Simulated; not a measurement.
# As2Na6, PBE0: a self-consistent calculation at fixed positions

Program: an electronic-structure code (development build), plane waves with its own PAW datasets. The cell is a known structure type with other elements put in, then strained and with its atoms displaced. It was generated, and needn't be a real material.

## Input

Lengths are in Å, energies in eV and positions fractional. Keys for the starting density, mixing and convergence are left out.

```yaml
crystal:
  lattice:
    - [5.012231, -0.026871, -0.045756]
    - [-2.529387, 4.315244, 0.059228]
    - [-0.080892, 0.074204, 8.856656]
  atoms:
    - { symbol: As, position: [0.333769, 0.69414, 0.239489] }
    - { symbol: As, position: [0.643016, 0.335239, 0.751761] }
    - { symbol: Na, position: [0.042434, 0.060755, 0.245472] }
    - { symbol: Na, position: [0.996763, 0.025849, 0.758573] }
    - { symbol: Na, position: [0.356775, 0.725211, 0.573349] }
    - { symbol: Na, position: [0.695219, 0.324434, 0.103099] }
    - { symbol: Na, position: [0.304345, 0.627564, 0.911267] }
    - { symbol: Na, position: [0.691455, 0.305495, 0.423641] }
kpoints:
  mp_grid: { grid: [3, 3, 1], shift: [0, 0, 0] }
magnetization:
  spin_polarized: false
scf:
  occupations: { method: fermi_dirac, width: 0.0133 }
hamiltonian:
  pseudopotentials: { kind: paw }
  xc: pbe0
basis:
  ecutwfc: 420
```

## Result

The hybrid ran on the mesh above. Its free energy and density were then corrected to a 4×4×2 mesh, by adding the change that a PBE run showed between the two meshes.

- Free energy: -18638.0658 eV per cell, -2329.7582 eV per atom (its zero depends on the PAW datasets)
- Valence electrons: 84
- k-points at the start of the run: 5
- Spin: not polarised

Electrons near each atom are the smooth valence density's integral over a sphere (radii in Å: As 1.40, Na 1.40). The spheres may overlap, only waves up to 11 Å⁻¹ are summed, and the values aren't ionic charges.

| Atom | Electrons |
|---|---|
| As 1 | 14.04 |
| As 2 | 14.00 |
| Na 3 | 8.37 |
| Na 4 | 8.36 |
| Na 5 | 8.29 |
| Na 6 | 8.31 |
| Na 7 | 8.30 |
| Na 8 | 8.30 |

Long-wave Fourier components of the smooth valence density, as the integral over the cell of the density times exp(-iG·r), in electrons:

| h k l | d, Å | Re | Im |
|---|---|---|---|
| 0 0 1 | 8.855 | 0.65 | -0.74 |
| 0 0 2 | 4.427 | -25.8 | -1.32 |
| 1 -1 0 | 4.350 | -16.8 | 2.01 |
| 1 0 0 | 4.311 | -11.7 | -1.75 |
| 0 1 0 | 4.301 | -8.59 | -3.92 |
| 1 -1 -1 | 3.942 | -5.88 | -3.60 |
| 0 1 1 | 3.894 | 3.22 | -2.22 |
| 1 0 -1 | 3.887 | 10.5 | -0.09 |
| 1 -1 1 | 3.868 | 10.9 | 6.23 |
| 1 0 1 | 3.865 | -5.55 | -3.67 |
| 0 1 -1 | 3.844 | -9.98 | 0.95 |
| 1 -1 -2 | 3.141 | -10.0 | -0.84 |
| 0 1 2 | 3.111 | -7.25 | 2.12 |
| 1 0 -2 | 3.100 | -8.30 | -0.66 |

This state isn't known to be the ground state.
